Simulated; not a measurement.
# TeW2Dy2, PBE: a self-consistent calculation at fixed positions

Program: an electronic-structure code (development build), plane waves with its own PAW datasets. The cell is disordered. It was generated, and needn't be a real material.

## Input

Lengths are in Å, energies in eV and positions fractional. Keys for the starting density, mixing and convergence are left out.

```yaml
crystal:
  lattice:
    - [5.388183, -0.172461, -0.016895]
    - [0.658253, 3.950853, 1.117741]
    - [-0.202339, -1.201596, 5.506675]
  atoms:
    - { symbol: Te, position: [0.270868, 0.544045, 0.162771] }
    - { symbol: W, position: [0.761977, 0.588719, 0.316045] }
    - { symbol: W, position: [0.931823, 0.518039, 0.805832] }
    - { symbol: Dy, position: [0.547172, 0.062008, 0.910538] }
    - { symbol: Dy, position: [0.15063, 0.024581, 0.485376] }
kpoints:
  mp_grid: { grid: [4, 5, 3], shift: [0.0, 0.0, 0.0] }
magnetization:
  spin_polarized: false
scf:
  occupations: { method: fermi_dirac }
  lower_state_search: "off"
hamiltonian:
  pseudopotentials: { kind: paw }
  xc: pbe
basis:
  ecutwfc: 420
```

## Result

- Free energy: -48949.6973 eV per cell, -9789.9395 eV per atom (its zero depends on the PAW datasets)
- Energy extrapolated to zero smearing: -48949.0025 eV per cell
- Valence electrons: 84
- k-points at the start of the run: 31
- Spin: not polarised

Electrons near each atom are the smooth valence density's integral over a sphere (radii in Å: Te 1.40, W 1.40, Dy 1.40). The spheres may overlap, only waves up to 11 Å⁻¹ are summed, and the values aren't ionic charges.

| Atom | Electrons |
|---|---|
| Te 1 | 14.43 |
| W 2 | 12.18 |
| W 3 | 12.27 |
| Dy 4 | 18.03 |
| Dy 5 | 18.10 |

Long-wave Fourier components of the smooth valence density, as its integral over the cell times exp(-iG·r), in electrons:

| h k l | d, Å | Re | Im |
|---|---|---|---|
| 0 0 1 | 5.627 | 3.72 | -3.61 |
| 1 0 0 | 5.343 | 3.16 | -5.85 |
| 0 1 0 | 4.117 | -0.04 | 1.30 |
| 1 0 -1 | 3.953 | -10.8 | 7.07 |
| 1 0 1 | 3.801 | -26.7 | 7.53 |
| 1 1 0 | 3.486 | -13.4 | -3.35 |
| 0 1 1 | 3.420 | 0.18 | 10.3 |
| 0 1 -1 | 3.233 | -15.4 | -14.4 |
| 1 -1 0 | 3.075 | -8.05 | -11.3 |
| 1 1 1 | 2.996 | -13.9 | 12.6 |
| 1 1 -1 | 2.932 | -11.3 | 34.9 |
| 0 0 2 | 2.814 | 3.47 | 14.5 |
| 1 -1 -1 | 2.778 | -27.2 | 27.2 |
| 2 0 0 | 2.672 | -4.35 | -9.58 |

This state isn't known to be the ground state.
